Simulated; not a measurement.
# K2Rh4P4, a composed functional: a self-consistent calculation at fixed positions

Program: an electronic-structure code (development build), plane waves with its own PAW datasets. The cell is strained, with displaced atoms. It was generated, and needn't be a real material.

## Input

Lengths are in Å, energies in eV and positions fractional. Keys for the starting density, mixing and convergence are left out.

```yaml
crystal:
  lattice:
    - [-0.04838, 7.755994, 0.029812]
    - [3.909072, -0.02419, 0.024177]
    - [1.902024, 1.901985, -6.630046]
  atoms:
    - { symbol: K, position: [0.012938, 0.966395, 0.014196] }
    - { symbol: K, position: [0.480464, 0.006, 0.041865] }
    - { symbol: Rh, position: [0.380012, 0.267301, 0.508533] }
    - { symbol: Rh, position: [0.909486, 0.210289, 0.513425] }
    - { symbol: Rh, position: [0.137465, 0.755476, 0.481585] }
    - { symbol: Rh, position: [0.63256, 0.750313, 0.508031] }
    - { symbol: P, position: [0.197735, 0.413334, 0.264847] }
    - { symbol: P, position: [0.697015, 0.370251, 0.274089] }
    - { symbol: P, position: [0.327995, 0.637329, 0.737972] }
    - { symbol: P, position: [0.823745, 0.639283, 0.736644] }
kpoints:
  mp_grid: { grid: [3, 5, 3], shift: [0.5, 0.0, 0.5] }
magnetization:
  spin_polarized: false
scf:
  occupations: { method: fermi_dirac }
  lower_state_search: "off"
hamiltonian:
  pseudopotentials: { kind: paw }
  xc: { exchange: { rpbe: 0.5, rpw86: 0.5 }, correlation: lyp }
basis:
  ecutwfc: 420
```

## Result

- Free energy: -31867.1393 eV per cell, -3186.7139 eV per atom (its zero depends on the PAW datasets)
- Energy extrapolated to zero smearing: -31867.0698 eV per cell
- Valence electrons: 106
- k-points at the start of the run: 23
- Spin: not polarised

Electrons near each atom are the smooth valence density's integral over a sphere (radii in Å: K 1.40, Rh 1.40, P 1.39). The spheres may overlap, only waves up to 11 Å⁻¹ are summed, and the values aren't ionic charges.

| Atom | Electrons |
|---|---|
| K 1 | 7.89 |
| K 2 | 7.90 |
| Rh 3 | 16.32 |
| Rh 4 | 16.37 |
| Rh 5 | 16.45 |
| Rh 6 | 16.29 |
| P 7 | 4.79 |
| P 8 | 4.47 |
| P 9 | 4.55 |
| P 10 | 4.57 |

Long-wave Fourier components of the smooth valence density, as its integral over the cell times exp(-iG·r), in electrons:

| h k l | d, Å | Re | Im |
|---|---|---|---|
| 1 0 0 | 7.461 | 1.34 | -4.19 |
| 0 0 1 | 6.649 | -47.7 | -1.55 |
| 1 0 1 | 5.815 | -3.31 | 0.74 |
| 1 0 -1 | 4.402 | 1.28 | 0.71 |
| 0 1 0 | 3.763 | 6.59 | 2.21 |
| 0 1 1 | 3.737 | 5.53 | -0.58 |
| 2 0 0 | 3.730 | 7.43 | 0.57 |
| 2 0 1 | 3.715 | -0.23 | 1.14 |
| 1 -1 0 | 3.481 | 4.67 | 1.28 |
| 1 1 1 | 3.437 | 0.03 | -1.02 |
| 1 0 2 | 3.402 | 4.07 | 0.73 |
| 0 0 2 | 3.325 | 47.1 | -5.04 |
| 1 -1 -1 | 3.253 | -3.08 | -8.80 |
| 1 1 0 | 3.250 | 2.24 | 1.53 |

This state isn't known to be the ground state.
